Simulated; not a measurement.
# AsAg2Bi2, PBE: a self-consistent calculation at fixed positions

Program: an electronic-structure code (development build), plane waves with its own PAW datasets. The cell is a known structure type with other elements put in, then strained and with its atoms displaced. It was generated, and needn't be a real material.

## Input

Lengths are in Å, energies in eV and positions fractional. Keys for the starting density, mixing and convergence are left out.

```yaml
crystal:
  lattice:
    - [0.02652, 4.719362, -0.066044]
    - [4.719392, 0.02652, -0.041186]
    - [2.424889, 2.456217, -5.832922]
  atoms:
    - { symbol: As, position: [0.008134, 0.999644, 0.994206] }
    - { symbol: Ag, position: [0.755813, 0.262248, 0.494324] }
    - { symbol: Ag, position: [0.246061, 0.750976, 0.504019] }
    - { symbol: Bi, position: [0.381548, 0.372381, 0.242469] }
    - { symbol: Bi, position: [0.624522, 0.641093, 0.740898] }
kpoints:
  mp_grid: { grid: [4, 4, 3], shift: [0.0, 0.0, 0.5] }
magnetization:
  spin_polarized: false
scf:
  occupations: { method: fermi_dirac }
  lower_state_search: "off"
hamiltonian:
  pseudopotentials: { kind: paw }
  xc: pbe
basis:
  ecutwfc: 420
```

## Result

- Free energy: -44827.5213 eV per cell, -8965.5043 eV per atom (its zero depends on the PAW datasets)
- Energy extrapolated to zero smearing: -44827.4785 eV per cell
- Valence electrons: 83
- k-points at the start of the run: 26
- Spin: not polarised

Electrons near each atom are the smooth valence density's integral over a sphere (radii in Å: As 1.40, Ag 1.40, Bi 1.40). The spheres may overlap, only waves up to 11 Å⁻¹ are summed, and the values aren't ionic charges.

| Atom | Electrons |
|---|---|
| As 1 | 13.54 |
| Ag 2 | 18.14 |
| Ag 3 | 18.14 |
| Bi 4 | 12.89 |
| Bi 5 | 12.92 |

Long-wave Fourier components of the smooth valence density, as its integral over the cell times exp(-iG·r), in electrons:

| h k l | d, Å | Re | Im |
|---|---|---|---|
| 0 0 1 | 5.777 | -20.5 | 0.30 |
| 1 0 1 | 4.412 | -2.65 | -0.67 |
| 0 1 1 | 4.395 | -3.70 | 0.30 |
| 0 1 0 | 4.342 | -3.14 | 0.67 |
| 1 0 0 | 4.325 | -2.36 | -0.33 |
| 1 1 1 | 3.354 | 1.08 | 0.85 |
| 1 -1 0 | 3.318 | 0.95 | -1.12 |
| 1 0 2 | 3.026 | 20.8 | 1.20 |
| 0 1 2 | 3.010 | 21.2 | 1.38 |
| 0 1 -1 | 2.958 | 23.0 | -1.51 |
| 1 0 -1 | 2.943 | 18.9 | -1.60 |
| 1 1 2 | 2.943 | 35.1 | -0.67 |
| 0 0 2 | 2.889 | 19.2 | -0.61 |
| 1 -1 1 | 2.887 | 32.9 | 0.74 |

This state isn't known to be the ground state.
